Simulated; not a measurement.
# NiF2Ag2, PBE0: a self-consistent calculation at fixed positions

Program: an electronic-structure code (development build), plane waves with its own PAW datasets. The cell is a known structure type with other elements put in, at an estimated volume. It was generated, and needn't be a real material.

## Input

Lengths are in Å, energies in eV and positions fractional. Keys for the starting density, mixing and convergence are left out.

```yaml
crystal:
  lattice:
    - [0.0, 2.965498, 0.0]
    - [2.56822, -1.482749, 0.0]
    - [-0.856066, 1.482749, -8.169948]
  atoms:
    - { symbol: Ni, position: [0.0, 0.0, 0.0], spin: 2.0 }
    - { symbol: F, position: [0.3894, 0.6521, 0.8733], spin: 0.0 }
    - { symbol: F, position: [0.6106, 0.3479, 0.1267], spin: 0.0 }
    - { symbol: Ag, position: [0.7911, 0.22333, 0.64113], spin: 0.0 }
    - { symbol: Ag, position: [0.2089, 0.77667, 0.35887], spin: 0.0 }
kpoints:
  mp_grid: { grid: [7, 7, 3], shift: [0, 0, 0] }
magnetization:
  spin_polarized: true
scf:
  occupations: { method: fermi_dirac, width: 0.0854 }
hamiltonian:
  pseudopotentials: { kind: paw }
  xc: pbe0
basis:
  ecutwfc: 420
```

## Result

- Free energy: -22639.9463 eV per cell, -4527.9893 eV per atom (its zero depends on the PAW datasets)
- Energy extrapolated to zero smearing: -22639.9441 eV per cell
- Valence electrons: 70
- k-points at the start of the run: 74
- Spin: collinear
- Total spin moment of the cell: about 1.8 μB

Electrons near each atom are the smooth valence density's integral over a sphere (radii in Å: Ni 1.38, F 0.96, Ag 1.40). The spheres may overlap, only waves up to 11 Å⁻¹ are summed, and the values aren't ionic charges. The spin moments are the program's own, from other spheres that don't overlap.

| Atom | Electrons | Spin moment, μB |
|---|---|---|
| Ni 1 | 17.83 | 1.59 |
| F 2 | 6.79 | 0.08 |
| F 3 | 6.79 | 0.08 |
| Ag 4 | 18.07 | 0.00 |
| Ag 5 | 18.07 | 0.00 |

Long-wave Fourier components of the smooth valence density, as its integral over the cell times exp(-iG·r), in electrons:

| h k l | d, Å | Re | Im |
|---|---|---|---|
| 0 0 1 | 8.170 | 3.91 | 0.00 |
| 0 0 2 | 4.085 | 8.86 | 0.00 |
| 0 0 3 | 2.723 | 26.2 | 0.00 |
| 0 1 0 | 2.554 | 10.4 | 0.00 |
| 1 0 0 | 2.554 | 10.5 | 0.00 |
| 1 -1 1 | 2.554 | 10.5 | 0.00 |
| 0 1 -1 | 2.514 | -4.93 | 0.00 |
| 1 0 1 | 2.514 | -8.35 | 0.00 |
| 1 -1 0 | 2.514 | -8.35 | 0.00 |
| 0 1 1 | 2.369 | 16.2 | 0.00 |
| 1 0 -1 | 2.369 | 14.7 | 0.00 |
| 1 -1 2 | 2.369 | 14.7 | 0.00 |
| 0 1 -2 | 2.275 | 37.4 | 0.00 |
| 1 0 2 | 2.275 | 35.2 | 0.00 |

This state isn't known to be the ground state.
